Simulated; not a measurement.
# CaTiB3, PBE0: a self-consistent calculation at fixed positions

Program: an electronic-structure code (development build), plane waves with its own PAW datasets. The cell is a known structure type with other elements put in, at an estimated volume. It was generated, and needn't be a real material.

## Input

Lengths are in Å, energies in eV and positions fractional. Keys for the starting density, mixing and convergence are left out.

```yaml
crystal:
  lattice:
    - [2.56822109, 2.59922169, 0.0]
    - [2.56822109, -2.59922169, 0.0]
    - [0.0, 0.0, -3.65906115]
  atoms:
    - { symbol: Ca, position: [0.5, 0.5, 0.0], spin: 0.0 }
    - { symbol: Ti, position: [0.0, 0.0, 0.5], spin: 1.0 }
    - { symbol: B, position: [0.0, 0.0, 0.0], spin: 0.0 }
    - { symbol: B, position: [0.5, 0.0, 0.5], spin: 0.0 }
    - { symbol: B, position: [0.0, 0.5, 0.5], spin: 0.0 }
kpoints:
  mp_grid: { grid: [3, 3, 3], shift: [0, 0, 0] }
magnetization:
  spin_polarized: true
scf:
  occupations: { method: fermi_dirac, width: 0.025 }
hamiltonian:
  pseudopotentials: { kind: paw }
  xc: pbe0
basis:
  ecutwfc: 420
```

## Result

The hybrid ran on the mesh above. Its free energy and density were then corrected to a 5×5×5 mesh, by adding the change that a PBE run showed between the two meshes.

- Free energy: -4776.4424 eV per cell, -955.2885 eV per atom (its zero depends on the PAW datasets)
- Valence electrons: 31
- k-points at the start of the run: 8
- Spin: collinear, with every site's spin moment under 0.01 μB

Electrons near each atom are the smooth valence density's integral over a sphere (radii in Å: Ca 1.40, Ti 1.40, B 1.15). The spheres may overlap, only waves up to 11 Å⁻¹ are summed, and the values aren't ionic charges.

| Atom | Electrons |
|---|---|
| Ca 1 | 8.98 |
| Ti 2 | 13.53 |
| B 3 | 3.22 |
| B 4 | 3.22 |
| B 5 | 3.22 |

Long-wave Fourier components of the smooth valence density, as its integral over the cell times exp(-iG·r), in electrons:

| h k l | d, Å | Re | Im |
|---|---|---|---|
| 0 0 1 | 3.659 | -3.77 | 0.00 |
| 0 1 0 | 3.654 | 3.76 | 0.00 |
| 1 0 0 | 3.654 | 3.76 | 0.00 |
| 1 -1 0 | 2.599 | 10.5 | 0.00 |
| 0 1 1 | 2.586 | -10.5 | 0.00 |
| 0 1 -1 | 2.586 | -10.5 | 0.00 |
| 1 0 1 | 2.586 | -10.5 | 0.00 |
| 1 0 -1 | 2.586 | -10.5 | 0.00 |
| 1 1 0 | 2.568 | 10.4 | 0.00 |
| 1 -1 1 | 2.119 | 0.43 | 0.00 |
| 1 -1 -1 | 2.119 | 0.43 | 0.00 |
| 1 1 1 | 2.102 | 0.38 | 0.00 |
| 1 1 -1 | 2.102 | 0.38 | 0.00 |
| 0 0 2 | 1.829 | 8.33 | 0.00 |

This state isn't known to be the ground state.
